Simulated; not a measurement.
# Os2B4, r2SCAN: a self-consistent calculation at fixed positions

Program: an electronic-structure code (development build), plane waves with its own PAW datasets. The cell is a crystal's, with a point defect. It was generated, and needn't be a real material.

## Input

Lengths are in Å, energies in eV and positions fractional. Keys for the starting density, mixing and convergence are left out.

```yaml
crystal:
  lattice:
    - [4.809565, 0.001512, -0.002505]
    - [0.000927, 2.950812, -0.001979]
    - [-0.002191, -0.002822, 4.209854]
  atoms:
    - { symbol: Os, position: [0.271774, 0.259191, 0.148216] }
    - { symbol: B, position: [0.762557, 0.783093, 0.869454] }
    - { symbol: B, position: [0.043323, 0.278108, 0.618746] }
    - { symbol: B, position: [0.435442, 0.209543, 0.68745] }
    - { symbol: B, position: [0.549119, 0.734042, 0.37401] }
    - { symbol: Os, position: [0.95701, 0.750385, 0.353688] }
kpoints:
  mp_grid: { grid: [4, 6, 4], shift: [0.0, 0.0, 0.0] }
magnetization:
  spin_polarized: false
scf:
  occupations: { method: gaussian, width: 0.1427 }
  lower_state_search: "off"
hamiltonian:
  pseudopotentials: { kind: paw }
  xc: r2scan
basis:
  ecutwfc: 500
```

## Result

- Free energy: -23413.6028 eV per cell, -3902.2671 eV per atom (its zero depends on the PAW datasets)
- Energy extrapolated to zero smearing: -23413.5870 eV per cell
- Valence electrons: 44
- k-points at the start of the run: 52
- Spin: not polarised

Electrons near each atom are the smooth valence density's integral over a sphere (radii in Å: Os 1.40, B 1.15). The spheres may overlap, only waves up to 11 Å⁻¹ are summed, and the values aren't ionic charges.

| Atom | Electrons |
|---|---|
| Os 1 | 15.72 |
| B 2 | 2.51 |
| B 3 | 3.74 |
| B 4 | 2.91 |
| B 5 | 3.22 |
| Os 6 | 16.34 |

Long-wave Fourier components of the smooth valence density, as the integral over the cell of the density times exp(-iG·r), in electrons:

| h k l | d, Å | Re | Im |
|---|---|---|---|
| 1 0 0 | 4.810 | 8.71 | -7.79 |
| 0 0 1 | 4.210 | -2.45 | -15.7 |
| 1 0 -1 | 3.169 | -0.52 | -0.64 |
| 1 0 1 | 3.166 | -11.4 | -11.6 |
| 0 1 0 | 2.951 | -0.30 | 0.01 |
| 1 1 0 | 2.516 | -11.4 | 7.80 |
| 1 -1 0 | 2.514 | 10.9 | -6.69 |
| 0 1 -1 | 2.418 | -1.44 | -8.17 |
| 0 1 1 | 2.415 | 1.42 | -6.88 |
| 2 0 0 | 2.405 | 0.60 | 5.23 |
| 1 1 -1 | 2.161 | -7.09 | -6.93 |
| 1 -1 1 | 2.159 | -1.76 | -3.19 |
| 1 -1 -1 | 2.158 | 6.98 | 8.13 |
| 1 1 1 | 2.158 | 2.42 | 3.14 |

This state isn't known to be the ground state.
